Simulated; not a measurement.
# Cu2Li2O4H8, PBE: a self-consistent calculation at fixed positions

Program: an electronic-structure code (development build), plane waves with its own PAW datasets. The cell is a known structure type with other elements put in, then strained and with its atoms displaced. It was generated, and needn't be a real material.

## Input

Lengths are in Å, energies in eV and positions fractional. Keys for the starting density, mixing and convergence are left out.

```yaml
crystal:
  lattice:
    - [5.01078, -0.002753, -0.022159]
    - [2.498517, 5.516398, 0.043323]
    - [0.812886, 2.625586, 5.408854]
  atoms:
    - { symbol: Cu, position: [0.254373, 0.11417, 0.244261] }
    - { symbol: Cu, position: [0.728849, 0.878594, 0.769168] }
    - { symbol: Li, position: [0.307435, 0.386588, 0.481142] }
    - { symbol: Li, position: [0.687624, 0.627616, 0.51459] }
    - { symbol: O, position: [0.979356, 0.724835, 0.294412] }
    - { symbol: O, position: [0.012455, 0.279288, 0.715511] }
    - { symbol: O, position: [0.611356, 0.47191, 0.295011] }
    - { symbol: O, position: [0.383195, 0.520801, 0.71207] }
    - { symbol: H, position: [0.981072, 0.854238, 0.312305] }
    - { symbol: H, position: [0.027206, 0.138233, 0.682839] }
    - { symbol: H, position: [0.816294, 0.371743, 0.290769] }
    - { symbol: H, position: [0.189924, 0.623542, 0.70515] }
    - { symbol: H, position: [0.576804, 0.62665, 0.138907] }
    - { symbol: H, position: [0.412198, 0.382078, 0.863362] }
    - { symbol: H, position: [0.970782, 0.780901, 0.122334] }
    - { symbol: H, position: [0.031846, 0.222232, 0.875077] }
kpoints:
  mp_grid: { grid: [4, 4, 4], shift: [0.0, 0.0, 0.0] }
magnetization:
  spin_polarized: false
scf:
  occupations: { method: fermi_dirac }
  lower_state_search: "off"
hamiltonian:
  pseudopotentials: { kind: paw }
  xc: pbe
basis:
  ecutwfc: 420
```

## Result

- Free energy: -16054.3917 eV per cell, -1003.3995 eV per atom (its zero depends on the PAW datasets)
- Energy extrapolated to zero smearing: -16054.3912 eV per cell
- Valence electrons: 76
- k-points at the start of the run: 36
- Spin: not polarised

Electrons near each atom are the smooth valence density's integral over a sphere (radii in Å: Cu 1.40, Li 1.40, O 0.95, H 0.66). The spheres may overlap, only waves up to 11 Å⁻¹ are summed, and the values aren't ionic charges.

| Atom | Electrons |
|---|---|
| Cu 1 | 18.24 |
| Cu 2 | 18.22 |
| Li 3 | 3.65 |
| Li 4 | 3.55 |
| O 5 | 6.19 |
| O 6 | 6.16 |
| O 7 | 6.06 |
| O 8 | 6.16 |
| H 9 | 1.46 |
| H 10 | 1.14 |
| H 11 | 1.09 |
| H 12 | 1.25 |
| H 13 | 1.10 |
| H 14 | 1.27 |
| H 15 | 1.13 |
| H 16 | 1.35 |

Long-wave Fourier components of the smooth valence density, as its integral over the cell times exp(-iG·r), in electrons:

| h k l | d, Å | Re | Im |
|---|---|---|---|
| 0 0 1 | 5.386 | -6.66 | -0.03 |
| 0 1 0 | 4.941 | 8.28 | 0.53 |
| 0 1 1 | 4.881 | -4.77 | -0.16 |
| 1 0 0 | 4.554 | 0.25 | -0.12 |
| 1 1 0 | 4.317 | -18.3 | -1.47 |
| 1 1 1 | 4.066 | -19.7 | -1.16 |
| 1 0 -1 | 3.607 | 22.8 | 2.61 |
| 1 0 1 | 3.361 | -21.6 | -0.33 |
| 0 1 -1 | 3.030 | 18.1 | 1.29 |
| 0 1 2 | 2.989 | -19.2 | 1.56 |
| 1 2 1 | 2.957 | -0.38 | 0.38 |
| 1 1 -1 | 2.939 | 13.8 | 1.91 |
| 1 -1 -1 | 2.888 | 36.5 | 2.24 |
| 1 -1 0 | 2.832 | 27.0 | 0.74 |

This state isn't known to be the ground state.
